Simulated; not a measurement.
# H2, r2SCAN: a self-consistent calculation at fixed positions

Program: an electronic-structure code (development build), plane waves with its own PAW datasets. The system is an isolated atom, molecule or cluster in a periodic box.

## Input

Lengths are in Å, energies in eV and positions fractional. Keys for the starting density, mixing and convergence are left out.

```yaml
crystal:
  lattice:
    - [10.898778, 0.0, 0.0]
    - [0.0, 10.892162, 0.0]
    - [0.0, 0.0, 11.198791]
  atoms:
    - { symbol: H, position: [0.486115603, 0.50265455, 0.483176009], spin: 1.5 }
    - { symbol: H, position: [0.513884397, 0.49734545, 0.516823991], spin: 1.5 }
kpoints:
  mp_grid: { grid: [1, 1, 1], shift: [0.0, 0.0, 0.0] }
magnetization:
  spin_polarized: true
scf:
  occupations: { method: fermi_dirac }
hamiltonian:
  pseudopotentials: { kind: paw }
  xc: r2scan
basis:
  ecutwfc: 500
total_charge: 1
```

## Result

- Free energy: -12.8366 eV per cell, -6.4183 eV per atom (its zero depends on the PAW datasets)
- Energy extrapolated to zero smearing: -12.8366 eV per cell
- Valence electrons: 1
- k-points at the start of the run: 1
- Spin: collinear
- Total spin moment of the cell: about 1.0 μB

Electrons near each atom are the smooth valence density's integral over a sphere (radii in Å: H 0.66). The spheres may overlap, only waves up to 11 Å⁻¹ are summed, and the values aren't ionic charges. The spin moments are the program's own, from other spheres that don't overlap.

| Atom | Electrons | Spin moment, μB |
|---|---|---|
| H 1 | 0.66 | 0.08 |
| H 2 | 0.66 | 0.08 |

Long-wave Fourier components of the smooth valence density, as its integral over the cell times exp(-iG·r), in electrons:

| h k l | d, Å | Re | Im |
|---|---|---|---|
| 0 0 1 | 11.199 | -0.98 | 0.00 |
| 1 0 0 | 10.899 | -0.98 | 0.00 |
| 0 1 0 | 10.892 | -0.98 | 0.00 |
| 1 0 1 | 7.811 | 0.96 | 0.00 |
| 1 0 -1 | 7.811 | 0.96 | 0.00 |
| 0 1 1 | 7.808 | 0.96 | 0.00 |
| 0 1 -1 | 7.808 | 0.96 | 0.00 |
| 1 1 0 | 7.704 | 0.96 | 0.00 |
| 1 -1 0 | 7.704 | 0.96 | 0.00 |
| 1 1 1 | 6.347 | -0.94 | 0.00 |
| 1 1 -1 | 6.347 | -0.95 | 0.00 |
| 1 -1 1 | 6.347 | -0.94 | 0.00 |
| 1 -1 -1 | 6.347 | -0.95 | 0.00 |
| 0 0 2 | 5.599 | 0.92 | 0.00 |

This state isn't known to be the ground state.
